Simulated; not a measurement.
# C4N3H5, r2SCAN: a self-consistent calculation at fixed positions

Program: an electronic-structure code (development build), plane waves with its own PAW datasets. The system is an isolated atom, molecule or cluster in a periodic box.

## Input

Lengths are in Å, energies in eV and positions fractional. Keys for the starting density, mixing and convergence are left out.

```yaml
crystal:
  lattice:
    - [12.363852, 0.0, 0.0]
    - [0.0, 10.291656, 0.0]
    - [0.0, 0.0, 10.58385]
  atoms:
    - { symbol: C, position: [0.362762345, 0.603832225, 0.564757952] }
    - { symbol: "N", position: [0.412919884, 0.524410482, 0.64506399] }
    - { symbol: C, position: [0.505341656, 0.466586998, 0.603650998] }
    - { symbol: C, position: [0.54226668, 0.488213067, 0.479985969] }
    - { symbol: "N", position: [0.487515075, 0.570256035, 0.406830659] }
    - { symbol: "N", position: [0.397932265, 0.626656048, 0.446431974] }
    - { symbol: C, position: [0.646309739, 0.42778093, 0.43143499] }
    - { symbol: H, position: [0.288483201, 0.653431541, 0.599414178] }
    - { symbol: H, position: [0.550157706, 0.399007794, 0.662999418] }
    - { symbol: H, position: [0.633844074, 0.39391702, 0.337000582] }
    - { symbol: H, position: [0.665502711, 0.346568459, 0.490870851] }
    - { symbol: H, position: [0.711516799, 0.495493776, 0.43128582] }
kpoints:
  mp_grid: { grid: [1, 1, 1], shift: [0.0, 0.0, 0.0] }
magnetization:
  spin_polarized: false
scf:
  occupations: { method: fixed }
  lower_state_search: "off"
hamiltonian:
  pseudopotentials: { kind: paw }
  xc: r2scan
basis:
  ecutwfc: 500
```

## Result

- Free energy: -2239.0510 eV per cell, -186.5876 eV per atom (its zero depends on the PAW datasets)
- Valence electrons: 36
- k-points at the start of the run: 1
- Spin: not polarised

Electrons near each atom are the smooth valence density's integral over a sphere (radii in Å: C 1.06, N 1.02, H 0.66). The spheres may overlap, only waves up to 11 Å⁻¹ are summed, and the values aren't ionic charges.

| Atom | Electrons |
|---|---|
| C 1 | 4.96 |
| N 2 | 5.44 |
| C 3 | 4.76 |
| C 4 | 4.89 |
| N 5 | 5.54 |
| N 6 | 5.52 |
| C 7 | 4.72 |
| H 8 | 0.85 |
| H 9 | 0.88 |
| H 10 | 0.90 |
| H 11 | 0.90 |
| H 12 | 0.90 |

Long-wave Fourier components of the smooth valence density, as its integral over the cell times exp(-iG·r), in electrons:

| h k l | d, Å | Re | Im |
|---|---|---|---|
| 1 0 0 | 12.364 | -28.0 | -2.85 |
| 0 0 1 | 10.584 | -28.8 | 1.24 |
| 0 1 0 | 10.292 | -30.0 | 4.77 |
| 1 0 1 | 8.040 | 26.7 | 0.66 |
| 1 0 -1 | 8.040 | 17.7 | 3.17 |
| 1 1 0 | 7.910 | 31.3 | -2.11 |
| 1 -1 0 | 7.910 | 16.1 | 5.48 |
| 0 1 1 | 7.378 | 24.0 | -5.79 |
| 0 1 -1 | 7.378 | 23.7 | -2.64 |
| 1 1 1 | 6.336 | -30.1 | 3.81 |
| 1 1 -1 | 6.336 | -20.1 | 1.14 |
| 1 -1 1 | 6.336 | -15.3 | -2.38 |
| 1 -1 -1 | 6.336 | -9.36 | -6.14 |
| 2 0 0 | 6.182 | 11.5 | 5.12 |

This state isn't known to be the ground state.
